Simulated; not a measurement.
# Ge6Mn6Yb, PBE: a self-consistent calculation at fixed positions

Program: an electronic-structure code (development build), plane waves with its own PAW datasets. The cell is a known structure type with other elements put in, then strained and with its atoms displaced. It was generated, and needn't be a real material.

## Input

Lengths are in Å, energies in eV and positions fractional. Keys for the starting density, mixing and convergence are left out.

```yaml
crystal:
  lattice:
    - [5.192495, 0.020943, -0.045653]
    - [-2.57811, 4.537408, -0.011304]
    - [-0.071439, -0.061671, 8.144542]
  atoms:
    - { symbol: Ge, position: [0.006884, 0.008152, 0.164673] }
    - { symbol: Ge, position: [0.014748, 0.014445, 0.831272] }
    - { symbol: Mn, position: [0.51569, 0.039458, 0.250788] }
    - { symbol: Mn, position: [0.487306, 0.472237, 0.249037] }
    - { symbol: Mn, position: [0.009015, 0.518512, 0.237619] }
    - { symbol: Mn, position: [0.985551, 0.488208, 0.740549] }
    - { symbol: Mn, position: [0.486873, 0.49494, 0.737883] }
    - { symbol: Mn, position: [0.514536, 0.990727, 0.753264] }
    - { symbol: Yb, position: [0.99325, 0.974783, 0.5033] }
    - { symbol: Ge, position: [0.330608, 0.65143, 0.987884] }
    - { symbol: Ge, position: [0.676362, 0.335205, 0.997172] }
    - { symbol: Ge, position: [0.337941, 0.668654, 0.490891] }
    - { symbol: Ge, position: [0.688173, 0.319638, 0.510283] }
kpoints:
  mp_grid: { grid: [4, 4, 3], shift: [0.0, 0.5, 0.0] }
magnetization:
  spin_polarized: false
scf:
  occupations: { method: fermi_dirac }
  lower_state_search: "off"
hamiltonian:
  pseudopotentials: { kind: paw }
  xc: pbe
basis:
  ecutwfc: 420
```

## Result

- Free energy: -62959.1366 eV per cell, -4843.0105 eV per atom (its zero depends on the PAW datasets)
- Energy extrapolated to zero smearing: -62958.7632 eV per cell
- Valence electrons: 198
- k-points at the start of the run: 24
- Spin: not polarised

Electrons near each atom are the smooth valence density's integral over a sphere (radii in Å: Ge 1.40, Mn 1.40, Yb 1.40). The spheres may overlap, only waves up to 11 Å⁻¹ are summed, and the values aren't ionic charges.

| Atom | Electrons |
|---|---|
| Ge 1 | 12.98 |
| Ge 2 | 13.00 |
| Mn 3 | 14.83 |
| Mn 4 | 14.80 |
| Mn 5 | 14.79 |
| Mn 6 | 14.89 |
| Mn 7 | 14.80 |
| Mn 8 | 14.83 |
| Yb 9 | 22.21 |
| Ge 10 | 13.06 |
| Ge 11 | 13.11 |
| Ge 12 | 13.22 |
| Ge 13 | 13.33 |

Long-wave Fourier components of the smooth valence density, as its integral over the cell times exp(-iG·r), in electrons:

| h k l | d, Å | Re | Im |
|---|---|---|---|
| 0 0 1 | 8.143 | -9.88 | 1.95 |
| 0 1 0 | 4.547 | -5.80 | -3.87 |
| 1 0 0 | 4.524 | -3.37 | 1.16 |
| 1 -1 0 | 4.494 | -6.82 | -1.42 |
| 0 0 2 | 4.072 | -20.3 | -3.88 |
| 0 1 -1 | 3.996 | -6.67 | -3.80 |
| 1 0 -1 | 3.993 | -5.42 | -2.23 |
| 1 -1 -1 | 3.947 | -1.56 | 1.44 |
| 0 1 1 | 3.945 | -10.8 | -3.65 |
| 1 -1 1 | 3.922 | -12.0 | 1.14 |
| 1 0 1 | 3.917 | -9.03 | -2.07 |
| 1 0 -2 | 3.061 | 6.75 | 5.41 |
| 0 1 -2 | 3.056 | 10.7 | 3.05 |
| 1 -1 -2 | 3.029 | 9.83 | 2.01 |

This state isn't known to be the ground state.
